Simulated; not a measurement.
# Sc3RuC4, PBE: a self-consistent calculation at fixed positions

Program: an electronic-structure code (development build), plane waves with its own PAW datasets. The cell is a crystal's, with a point defect. It was generated, and needn't be a real material.

## Input

Lengths are in Å, energies in eV and positions fractional. Keys for the starting density, mixing and convergence are left out.

```yaml
crystal:
  lattice:
    - [0.019284, 4.591694, 0.022056]
    - [3.352999, 0.014223, -0.001408]
    - [1.688776, 2.272534, -6.306154]
  atoms:
    - { symbol: Sc, position: [0.500207, 0.988, 0.005275] }
    - { symbol: Sc, position: [0.195345, 0.189645, 0.619867] }
    - { symbol: Ru, position: [0.809369, 0.814681, 0.381199] }
    - { symbol: Sc, position: [0.999397, 0.484353, 0.006447] }
    - { symbol: C, position: [0.539696, 0.370659, 0.252205] }
    - { symbol: C, position: [0.224695, 0.372518, 0.252205] }
    - { symbol: C, position: [0.475234, 0.64573, 0.747809] }
    - { symbol: C, position: [0.785638, 0.633411, 0.736272] }
kpoints:
  mp_grid: { grid: [4, 6, 3], shift: [0.5, 0.0, 0.0] }
magnetization:
  spin_polarized: false
scf:
  occupations: { method: fermi_dirac }
  lower_state_search: "off"
hamiltonian:
  pseudopotentials: { kind: paw }
  xc: pbe
total_charge: 2
basis:
  ecutwfc: 420
```

## Result

- Free energy: -13316.8267 eV per cell, -1664.6033 eV per atom (its zero depends on the PAW datasets)
- Energy extrapolated to zero smearing: -13316.7614 eV per cell
- Valence electrons: 63
- k-points at the start of the run: 36
- Spin: not polarised

Electrons near each atom are the smooth valence density's integral over a sphere (radii in Å: Sc 1.40, Ru 1.40, C 1.06). The spheres may overlap, only waves up to 11 Å⁻¹ are summed, and the values aren't ionic charges.

| Atom | Electrons |
|---|---|
| Sc 1 | 9.70 |
| Sc 2 | 9.43 |
| Ru 3 | 14.63 |
| Sc 4 | 9.93 |
| C 5 | 3.92 |
| C 6 | 3.89 |
| C 7 | 4.01 |
| C 8 | 3.99 |

Long-wave Fourier components of the smooth valence density, as its integral over the cell times exp(-iG·r), in electrons:

| h k l | d, Å | Re | Im |
|---|---|---|---|
| 0 0 1 | 6.316 | 1.25 | -3.83 |
| 1 0 0 | 4.329 | 2.43 | 4.13 |
| 1 0 1 | 4.302 | 3.00 | -4.15 |
| 0 1 1 | 3.241 | -1.47 | -3.42 |
| 0 1 0 | 3.240 | -0.19 | 3.32 |
| 0 0 2 | 3.158 | 4.47 | 2.06 |
| 1 0 -1 | 3.118 | -10.9 | -1.50 |
| 1 0 2 | 3.089 | -10.5 | 1.36 |
| 1 1 1 | 2.719 | 7.63 | -1.32 |
| 1 -1 0 | 2.697 | 7.11 | 1.05 |
| 0 1 2 | 2.624 | -6.97 | 1.45 |
| 0 1 -1 | 2.622 | -6.73 | -1.46 |
| 1 1 0 | 2.502 | -20.4 | 1.00 |
| 1 1 2 | 2.493 | -20.3 | -1.23 |

This state isn't known to be the ground state.
